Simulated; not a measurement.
# TeSn, PBE0: a self-consistent calculation at fixed positions

Program: an electronic-structure code (development build), plane waves with its own PAW datasets. The cell matches entry 4031783 of the Crystallography Open Database, at 0.964 times its volume per atom.

## Input

Lengths are in Å, energies in eV and positions fractional. Keys for the starting density, mixing and convergence are left out.

```yaml
crystal:
  lattice:
    - [0.0, 3.11211394, 3.11211394]
    - [3.11211394, 0.0, 3.11211394]
    - [3.11211394, 3.11211394, 0.0]
  atoms:
    - { symbol: Te, position: [0.5, 0.5, 0.5] }
    - { symbol: Sn, position: [0.0, 0.0, 0.0] }
kpoints:
  mp_grid: { grid: [3, 3, 3], shift: [0, 0, 0] }
magnetization:
  spin_polarized: false
scf:
  occupations: { method: fermi_dirac }
hamiltonian:
  pseudopotentials: { kind: paw }
  xc: pbe0
basis:
  ecutwfc: 420
```

## Result

The hybrid ran on the mesh above. Its free energy and density were then corrected to a 5×5×5 mesh, by adding the change that a PBE run showed between the two meshes.

- Free energy: -13011.5821 eV per cell, -6505.7911 eV per atom (its zero depends on the PAW datasets)
- Valence electrons: 30
- k-points at the start of the run: 4
- Spin: not polarised

Electrons near each atom are the smooth valence density's integral over a sphere (radii in Å: Te 1.40, Sn 1.40). The spheres may overlap, only waves up to 11 Å⁻¹ are summed, and the values aren't ionic charges.

| Atom | Electrons |
|---|---|
| Te 1 | 14.12 |
| Sn 2 | 12.05 |

Long-wave Fourier components of the smooth valence density, as its integral over the cell times exp(-iG·r), in electrons:

| h k l | d, Å | Re | Im |
|---|---|---|---|
| 0 1 0 | 3.594 | -1.53 | 0.00 |
| 1 0 0 | 3.594 | -1.53 | 0.00 |
| 1 1 1 | 3.594 | -1.53 | 0.00 |
| 0 0 1 | 3.594 | -1.53 | 0.00 |
| 0 1 1 | 3.112 | 18.0 | 0.00 |
| 1 0 1 | 3.112 | 18.0 | 0.00 |
| 1 1 0 | 3.112 | 18.0 | 0.00 |
| 0 1 -1 | 2.201 | 12.7 | 0.00 |
| 1 0 -1 | 2.201 | 12.7 | 0.00 |
| 1 1 2 | 2.201 | 12.7 | 0.00 |
| 1 2 1 | 2.201 | 12.7 | 0.00 |
| 1 -1 0 | 2.201 | 12.7 | 0.00 |
| 2 1 1 | 2.201 | 12.7 | 0.00 |
| 0 1 2 | 1.877 | -0.64 | 0.00 |

This state isn't known to be the ground state.
